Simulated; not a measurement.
# Co3Mo, PBE: a self-consistent calculation at fixed positions

Program: an electronic-structure code (development build), plane waves with its own PAW datasets. The cell is a known structure type with other elements put in, at an estimated volume. It was generated, and needn't be a real material.

## Input

Lengths are in Å, energies in eV and positions fractional. Keys for the starting density, mixing and convergence are left out.

```yaml
crystal:
  lattice:
    - [3.681422, 0.0, 0.0]
    - [0.0, 3.681422, 0.0]
    - [0.0, 0.0, 3.681422]
  atoms:
    - { symbol: Co, position: [0.0, 0.5, 0.5] }
    - { symbol: Co, position: [0.5, 0.0, 0.5] }
    - { symbol: Co, position: [0.5, 0.5, 0.0] }
    - { symbol: Mo, position: [0.0, 0.0, 0.0] }
kpoints:
  mp_grid: { grid: [5, 5, 5], shift: [0.0, 0.0, 0.0] }
magnetization:
  spin_polarized: false
scf:
  occupations: { method: gaussian, width: 0.0235 }
  lower_state_search: "off"
hamiltonian:
  pseudopotentials: { kind: paw }
  xc: pbe
basis:
  ecutwfc: 420
```

## Result

- Free energy: -20334.2809 eV per cell, -5083.5702 eV per atom (its zero depends on the PAW datasets)
- Energy extrapolated to zero smearing: -20334.2796 eV per cell
- Valence electrons: 65
- k-points at the start of the run: 10
- Spin: not polarised

Electrons near each atom are the smooth valence density's integral over a sphere (radii in Å: Co 1.39, Mo 1.40). The spheres may overlap, only waves up to 11 Å⁻¹ are summed, and the values aren't ionic charges.

| Atom | Electrons |
|---|---|
| Co 1 | 16.96 |
| Co 2 | 16.96 |
| Co 3 | 16.96 |
| Mo 4 | 12.73 |

Long-wave Fourier components of the smooth valence density, as its integral over the cell times exp(-iG·r), in electrons:

| h k l | d, Å | Re | Im |
|---|---|---|---|
| 0 0 1 | 3.681 | -4.60 | 0.00 |
| 0 1 0 | 3.681 | -4.60 | 0.00 |
| 1 0 0 | 3.681 | -4.60 | 0.00 |
| 0 1 1 | 2.603 | -5.13 | 0.00 |
| 0 1 -1 | 2.603 | -5.13 | 0.00 |
| 1 0 1 | 2.603 | -5.13 | 0.00 |
| 1 0 -1 | 2.603 | -5.13 | 0.00 |
| 1 1 0 | 2.603 | -5.13 | 0.00 |
| 1 -1 0 | 2.603 | -5.13 | 0.00 |
| 1 1 1 | 2.126 | 34.8 | 0.00 |
| 1 1 -1 | 2.126 | 34.8 | 0.00 |
| 1 -1 1 | 2.126 | 34.8 | 0.00 |
| 1 -1 -1 | 2.126 | 34.8 | 0.00 |
| 0 0 2 | 1.841 | 30.1 | 0.00 |

This state isn't known to be the ground state.
